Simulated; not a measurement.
# Br2Cl4Cu2S2, a composed functional: a self-consistent calculation at fixed positions

Program: an electronic-structure code (development build), plane waves with its own PAW datasets. The cell is a known structure type with other elements put in, then strained and with its atoms displaced. It was generated, and needn't be a real material.

## Input

Lengths are in Å, energies in eV and positions fractional. Keys for the starting density, mixing and convergence are left out.

```yaml
crystal:
  lattice:
    - [3.926968, -0.004733, -0.001156]
    - [1.971107, -6.320203, 0.004939]
    - [0.002504, 0.00742, -8.511218]
  atoms:
    - { symbol: Br, position: [0.308703, 0.415205, 0.751104] }
    - { symbol: Br, position: [0.724071, 0.600725, 0.270334] }
    - { symbol: Cl, position: [0.369351, 0.316302, 0.433267] }
    - { symbol: Cl, position: [0.661105, 0.652961, 0.939828] }
    - { symbol: Cl, position: [0.674183, 0.682214, 0.550338] }
    - { symbol: Cl, position: [0.29031, 0.306356, 0.082496] }
    - { symbol: Cu, position: [0.999804, 0.042282, 0.499383] }
    - { symbol: Cu, position: [0.033996, 0.005288, 0.998874] }
    - { symbol: S, position: [0.975609, 0.109067, 0.746557] }
    - { symbol: S, position: [0.083935, 0.862798, 0.213827] }
kpoints:
  mp_grid: { grid: [3, 2, 1], shift: [0, 0, 0] }
magnetization:
  spin_polarized: false
scf:
  occupations: { method: fermi_dirac, width: 0.0277 }
hamiltonian:
  pseudopotentials: { kind: paw }
  xc: { preset: r2scan0, exx: 0.396 }
basis:
  ecutwfc: 500
```

## Result

The hybrid ran on the mesh above. Its free energy and density were then corrected to a 5×3×2 mesh, by adding the change that an r2SCAN run showed between the two meshes.

- Free energy: -24977.2409 eV per cell, -2497.7241 eV per atom (its zero depends on the PAW datasets)
- Valence electrons: 92
- k-points at the start of the run: 4
- Spin: not polarised

Electrons near each atom are the smooth valence density's integral over a sphere (radii in Å: Br 1.40, Cl 1.28, Cu 1.40, S 1.32). The spheres may overlap, only waves up to 11 Å⁻¹ are summed, and the values aren't ionic charges.

| Atom | Electrons |
|---|---|
| Br 1 | 5.77 |
| Br 2 | 5.79 |
| Cl 3 | 6.13 |
| Cl 4 | 6.11 |
| Cl 5 | 6.09 |
| Cl 6 | 6.12 |
| Cu 7 | 18.33 |
| Cu 8 | 18.66 |
| S 9 | 5.17 |
| S 10 | 5.21 |

Long-wave Fourier components of the smooth valence density, as its integral over the cell times exp(-iG·r), in electrons:

| h k l | d, Å | Re | Im |
|---|---|---|---|
| 0 0 1 | 8.511 | 0.00 | -1.11 |
| 0 1 0 | 6.318 | 22.0 | -5.01 |
| 0 1 -1 | 5.077 | -2.38 | 3.59 |
| 0 1 1 | 5.069 | 4.71 | 4.25 |
| 0 0 2 | 4.256 | 30.6 | -0.53 |
| 1 1 0 | 3.753 | 24.6 | -9.07 |
| 1 0 0 | 3.748 | 27.1 | -4.37 |
| 0 1 -2 | 3.532 | 27.0 | -1.77 |
| 0 1 2 | 3.527 | 26.6 | -5.97 |
| 1 1 1 | 3.434 | 1.72 | 0.80 |
| 1 1 -1 | 3.434 | -1.17 | -2.70 |
| 1 0 1 | 3.431 | 0.42 | -4.88 |
| 1 0 -1 | 3.428 | 2.72 | -5.04 |
| 0 2 0 | 3.159 | 21.0 | -9.85 |

This state isn't known to be the ground state.
